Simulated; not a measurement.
# Bi2, r2SCAN: a self-consistent calculation at fixed positions

Program: an electronic-structure code (development build), plane waves with its own PAW datasets. The system is an isolated atom, molecule or cluster in a periodic box.

## Input

Lengths are in Å, energies in eV and positions fractional. Keys for the starting density, mixing and convergence are left out.

```yaml
crystal:
  lattice:
    - [12.022395, 0.0, 0.0]
    - [0.0, 12.022395, 0.0]
    - [0.0, 0.0, 12.022395]
  atoms:
    - { symbol: Bi, position: [0.5, 0.5, 0.386573415], spin: 0.26 }
    - { symbol: Bi, position: [0.5, 0.5, 0.613426585] }
kpoints:
  mp_grid: { grid: [1, 1, 1], shift: [0.0, 0.0, 0.0] }
magnetization:
  spin_polarized: true
scf:
  occupations: { method: fermi_dirac }
  lower_state_search: "off"
hamiltonian:
  pseudopotentials: { kind: paw }
  xc: r2scan
basis:
  ecutwfc: 500
```

## Result

- Free energy: -24819.7153 eV per cell, -12409.8576 eV per atom (its zero depends on the PAW datasets)
- Valence electrons: 30
- Spin: collinear
- Total spin moment of the cell: about 0.0 μB

Electrons near each atom are the smooth valence density's integral over a sphere (radii in Å: Bi 1.40). The spheres may overlap, only waves up to 11 Å⁻¹ are summed, and the values aren't ionic charges. The spin moments are the program's own, from other spheres that don't overlap.

| Atom | Electrons | Spin moment, μB |
|---|---|---|
| Bi 1 | 12.78 | 0.34 |
| Bi 2 | 12.78 | -0.34 |

Long-wave Fourier components of the smooth valence density, as its integral over the cell times exp(-iG·r), in electrons:

| h k l | d, Å | Re | Im |
|---|---|---|---|
| 0 0 1 | 12.022 | -21.7 | 0.00 |
| 0 1 0 | 12.022 | -28.6 | 0.00 |
| 1 0 0 | 12.022 | -28.6 | 0.00 |
| 0 1 1 | 8.501 | 20.7 | 0.00 |
| 0 1 -1 | 8.501 | 20.7 | 0.00 |
| 1 0 1 | 8.501 | 20.7 | 0.00 |
| 1 0 -1 | 8.501 | 20.7 | 0.00 |
| 1 1 0 | 8.501 | 27.3 | 0.00 |
| 1 -1 0 | 8.501 | 27.3 | 0.00 |
| 1 1 1 | 6.941 | -19.8 | 0.00 |
| 1 1 -1 | 6.941 | -19.8 | 0.00 |
| 1 -1 1 | 6.941 | -19.8 | 0.00 |
| 1 -1 -1 | 6.941 | -19.8 | 0.00 |
| 0 0 2 | 6.011 | 3.82 | 0.00 |

This state isn't known to be the ground state.
